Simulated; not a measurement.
# In2Yb2S2, a composed functional: a self-consistent calculation at fixed positions

Program: an electronic-structure code (development build), plane waves with its own PAW datasets. The cell is a known structure type with other elements put in, then strained and with its atoms displaced. It was generated, and needn't be a real material.

## Input

Lengths are in Å, energies in eV and positions fractional. Keys for the starting density, mixing and convergence are left out.

```yaml
crystal:
  lattice:
    - [0.05158, 3.777512, -0.002654]
    - [3.993359, 0.05158, 0.027322]
    - [1.963058, 1.920318, -8.43161]
  atoms:
    - { symbol: In, position: [0.502642, 0.999997, 0.005927] }
    - { symbol: In, position: [0.001768, 0.502648, 0.997662] }
    - { symbol: Yb, position: [0.140496, 0.121199, 0.716961] }
    - { symbol: Yb, position: [0.859903, 0.868018, 0.281436] }
    - { symbol: S, position: [0.3324, 0.300796, 0.381666] }
    - { symbol: S, position: [0.679077, 0.673281, 0.627995] }
kpoints:
  mp_grid: { grid: [5, 5, 2], shift: [0.5, 0.0, 0.0] }
magnetization:
  spin_polarized: false
scf:
  occupations: { method: fermi_dirac }
  lower_state_search: standard
hamiltonian:
  pseudopotentials: { kind: paw }
  xc: { exchange: r2scan, correlation: pbesol }
basis:
  ecutwfc: 500
```

## Result

- Free energy: -40699.7545 eV per cell, -6783.2924 eV per atom (its zero depends on the PAW datasets)
- Energy extrapolated to zero smearing: -40699.6348 eV per cell
- Valence electrons: 86
- k-points at the start of the run: 26
- Spin: not polarised

Electrons near each atom are the smooth valence density's integral over a sphere (radii in Å: In 1.40, Yb 1.40, S 1.32). The spheres may overlap, only waves up to 11 Å⁻¹ are summed, and the values aren't ionic charges.

| Atom | Electrons |
|---|---|
| In 1 | 11.81 |
| In 2 | 11.75 |
| Yb 3 | 22.06 |
| Yb 4 | 22.06 |
| S 5 | 5.39 |
| S 6 | 5.39 |

Long-wave Fourier components of the smooth valence density, as its integral over the cell times exp(-iG·r), in electrons:

| h k l | d, Å | Re | Im |
|---|---|---|---|
| 0 0 1 | 8.443 | 6.99 | -0.08 |
| 0 0 2 | 4.222 | -16.1 | -0.81 |
| 0 1 0 | 3.897 | 23.3 | 0.80 |
| 0 1 1 | 3.873 | 18.1 | 0.35 |
| 1 0 1 | 3.687 | 20.9 | 0.75 |
| 1 0 0 | 3.684 | 19.9 | 0.14 |
| 0 1 -1 | 3.278 | -23.2 | 0.39 |
| 0 1 2 | 3.235 | -26.0 | -1.99 |
| 1 0 2 | 3.139 | -24.8 | 0.10 |
| 1 0 -1 | 3.134 | -24.2 | -0.22 |
| 0 0 3 | 2.814 | 35.5 | -0.52 |
| 1 1 1 | 2.781 | 21.8 | 1.72 |
| 1 -1 0 | 2.708 | 21.4 | -1.52 |
| 1 1 0 | 2.648 | -19.2 | 0.07 |

This state isn't known to be the ground state.
